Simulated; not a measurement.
# Bi3Ho, PBE: a self-consistent calculation at fixed positions

Program: an electronic-structure code (development build), plane waves with its own PAW datasets. The cell is a known structure type with other elements put in, then strained and with its atoms displaced. It was generated, and needn't be a real material.

## Input

Lengths are in Å, energies in eV and positions fractional. Keys for the starting density, mixing and convergence are left out.

```yaml
crystal:
  lattice:
    - [4.7465, -0.094217, 0.089081]
    - [-0.094217, 4.696566, -0.059262]
    - [0.089081, -0.059262, 4.687662]
  atoms:
    - { symbol: Bi, position: [0.001973, 0.447289, 0.510523] }
    - { symbol: Bi, position: [0.47654, 0.012784, 0.48801] }
    - { symbol: Bi, position: [0.460327, 0.491527, 0.980984] }
    - { symbol: Ho, position: [0.968812, 0.060521, 0.016052] }
kpoints:
  mp_grid: { grid: [4, 4, 4], shift: [0.0, 0.5, 0.0] }
magnetization:
  spin_polarized: false
scf:
  occupations: { method: fermi_dirac }
  lower_state_search: "off"
hamiltonian:
  pseudopotentials: { kind: paw }
  xc: pbe
basis:
  ecutwfc: 420
```

## Result

- Free energy: -48507.1526 eV per cell, -12126.7881 eV per atom (its zero depends on the PAW datasets)
- Energy extrapolated to zero smearing: -48506.8345 eV per cell
- Valence electrons: 66
- k-points at the start of the run: 32
- Spin: not polarised

Electrons near each atom are the smooth valence density's integral over a sphere (radii in Å: Bi 1.40, Ho 1.40). The spheres may overlap, only waves up to 11 Å⁻¹ are summed, and the values aren't ionic charges.

| Atom | Electrons |
|---|---|
| Bi 1 | 13.01 |
| Bi 2 | 12.95 |
| Bi 3 | 12.96 |
| Ho 4 | 19.11 |

Long-wave Fourier components of the smooth valence density, as its integral over the cell times exp(-iG·r), in electrons:

| h k l | d, Å | Re | Im |
|---|---|---|---|
| 1 0 0 | 4.741 | 6.01 | -1.23 |
| 0 1 0 | 4.693 | 5.21 | -11.5 |
| 0 0 1 | 4.684 | 5.75 | -0.50 |
| 1 -1 0 | 3.403 | 3.93 | 10.8 |
| 1 0 1 | 3.396 | 6.07 | 0.82 |
| 0 1 -1 | 3.356 | 4.60 | 1.28 |
| 0 1 1 | 3.276 | 3.86 | -5.91 |
| 1 0 -1 | 3.272 | 5.10 | 3.23 |
| 1 1 0 | 3.272 | 5.49 | -3.45 |
| 1 -1 1 | 2.812 | 32.3 | 7.53 |
| 1 -1 -1 | 2.697 | 30.3 | 7.62 |
| 1 1 1 | 2.693 | 32.0 | 1.99 |
| 1 1 -1 | 2.671 | 32.4 | 2.71 |
| 2 0 0 | 2.371 | 26.9 | 8.62 |

This state isn't known to be the ground state.
